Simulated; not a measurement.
# ScO3, r2SCANh: a self-consistent calculation at fixed positions

Program: an electronic-structure code (development build), plane waves with its own PAW datasets. The system is an isolated atom, molecule or cluster in a periodic box.

## Input

Lengths are in Å, energies in eV and positions fractional. Keys for the starting density, mixing and convergence are left out.

```yaml
crystal:
  lattice:
    - [11.920229, 0.0, 0.0]
    - [0.0, 12.789292, 0.0]
    - [0.0, 0.0, 11.869405]
  atoms:
    - { symbol: Sc, position: [0.43385652, 0.521313429, 0.550813138] }
    - { symbol: O, position: [0.417477946, 0.61957185, 0.409911599] }
    - { symbol: O, position: [0.591836125, 0.530193549, 0.590088401] }
    - { symbol: O, position: [0.408163875, 0.38042815, 0.488459235] }
kpoints:
  mp_grid: { grid: [1, 1, 1], shift: [0, 0, 0] }
magnetization:
  spin_polarized: false
scf:
  occupations: { method: fermi_dirac }
hamiltonian:
  pseudopotentials: { kind: paw }
  xc: r2scanh
total_charge: -1
basis:
  ecutwfc: 500
```

## Result

- Free energy: -3841.4863 eV per cell, -960.3716 eV per atom (its zero depends on the PAW datasets)
- Valence electrons: 30
- k-points at the start of the run: 1
- Spin: not polarised

Electrons near each atom are the smooth valence density's integral over a sphere (radii in Å: Sc 1.40, O 0.95). The spheres may overlap, only waves up to 11 Å⁻¹ are summed, and the values aren't ionic charges.

| Atom | Electrons |
|---|---|
| Sc 1 | 9.96 |
| O 2 | 5.38 |
| O 3 | 5.46 |
| O 4 | 5.44 |

Long-wave Fourier components of the smooth valence density, as its integral over the cell times exp(-iG·r), in electrons:

| h k l | d, Å | Re | Im |
|---|---|---|---|
| 0 1 0 | 12.789 | -25.5 | 2.48 |
| 1 0 0 | 11.920 | -25.3 | -7.04 |
| 0 0 1 | 11.869 | -26.6 | 2.51 |
| 1 1 0 | 8.720 | 21.2 | 2.81 |
| 1 -1 0 | 8.720 | 22.0 | 7.32 |
| 0 1 1 | 8.700 | 23.5 | -4.89 |
| 0 1 -1 | 8.700 | 21.5 | 1.90 |
| 1 0 1 | 8.411 | 19.8 | 4.56 |
| 1 0 -1 | 8.411 | 25.1 | 8.89 |
| 1 1 1 | 7.027 | -17.2 | -1.80 |
| 1 1 -1 | 7.027 | -19.7 | -5.25 |
| 1 -1 1 | 7.027 | -16.8 | -2.26 |
| 1 -1 -1 | 7.027 | -22.7 | -10.5 |
| 0 2 0 | 6.395 | 14.9 | -4.53 |

This state isn't known to be the ground state.
